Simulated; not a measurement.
# O8Ba2B2, a composed functional: a self-consistent calculation at fixed positions

Program: an electronic-structure code (development build), plane waves with its own PAW datasets. The cell is a known structure type with other elements put in, then strained and with its atoms displaced. It was generated, and needn't be a real material.

## Input

Lengths are in Å, energies in eV and positions fractional. Keys for the starting density, mixing and convergence are left out.

```yaml
crystal:
  lattice:
    - [-3.430761, 3.431106, 3.039791]
    - [3.428987, -3.420672, 3.025966]
    - [3.44006, 3.429971, -3.027975]
  atoms:
    - { symbol: O, position: [0.509343, 0.345188, 0.199984] }
    - { symbol: O, position: [0.064862, 0.38834, 0.339125] }
    - { symbol: O, position: [0.162654, 0.335047, 0.84897] }
    - { symbol: O, position: [0.076843, 0.741635, 0.680232] }
    - { symbol: O, position: [0.263066, 0.939468, 0.325676] }
    - { symbol: O, position: [0.679772, 0.50841, 0.826898] }
    - { symbol: O, position: [0.592383, 0.919711, 0.66085] }
    - { symbol: O, position: [0.663584, 0.856158, 0.171667] }
    - { symbol: Ba, position: [0.006873, 0.006524, 0.00914] }
    - { symbol: Ba, position: [0.744189, 0.238677, 0.498167] }
    - { symbol: B, position: [0.500764, 0.507313, 0.99962] }
    - { symbol: B, position: [0.272467, 0.748483, 0.507551] }
kpoints:
  mp_grid: { grid: [4, 4, 4], shift: [0.0, 0.0, 0.5] }
magnetization:
  spin_polarized: false
scf:
  occupations: { method: gaussian, width: 0.0242 }
  lower_state_search: "off"
hamiltonian:
  pseudopotentials: { kind: paw }
  xc: { exchange: { rpbe: 0.39, b88: 0.61 }, correlation: pbe }
basis:
  ecutwfc: 420
```

## Result

- Free energy: -16789.5621 eV per cell, -1399.1302 eV per atom (its zero depends on the PAW datasets)
- Energy extrapolated to zero smearing: -16789.5608 eV per cell
- Valence electrons: 74
- k-points at the start of the run: 32
- Spin: not polarised

Electrons near each atom are the smooth valence density's integral over a sphere (radii in Å: O 0.95, Ba 1.40, B 1.15). The spheres may overlap, only waves up to 11 Å⁻¹ are summed, and the values aren't ionic charges.

| Atom | Electrons |
|---|---|
| O 1 | 5.60 |
| O 2 | 5.63 |
| O 3 | 5.66 |
| O 4 | 5.57 |
| O 5 | 5.61 |
| O 6 | 5.62 |
| O 7 | 5.75 |
| O 8 | 5.65 |
| Ba 9 | 7.80 |
| Ba 10 | 7.87 |
| B 11 | 3.64 |
| B 12 | 3.62 |

Long-wave Fourier components of the smooth valence density, as its integral over the cell times exp(-iG·r), in electrons:

| h k l | d, Å | Re | Im |
|---|---|---|---|
| 0 0 1 | 4.861 | -0.61 | -0.96 |
| 1 -1 0 | 4.848 | -0.27 | 1.15 |
| 1 0 0 | 4.552 | 0.82 | 2.14 |
| 1 0 -1 | 4.548 | 3.08 | -3.67 |
| 0 1 0 | 4.545 | 2.10 | -2.39 |
| 0 1 -1 | 4.537 | 3.21 | 3.93 |
| 1 -1 -1 | 3.434 | 19.1 | 0.89 |
| 1 -1 1 | 3.430 | 19.6 | -0.43 |
| 1 1 -1 | 3.033 | 1.50 | 0.23 |
| 1 0 1 | 2.744 | -3.57 | 5.11 |
| 0 1 1 | 2.744 | -7.04 | -5.26 |
| 1 0 -2 | 2.741 | -4.47 | -6.05 |
| 2 -1 -1 | 2.740 | -4.43 | -6.49 |
| 2 -1 0 | 2.740 | -4.93 | 4.42 |

This state isn't known to be the ground state.
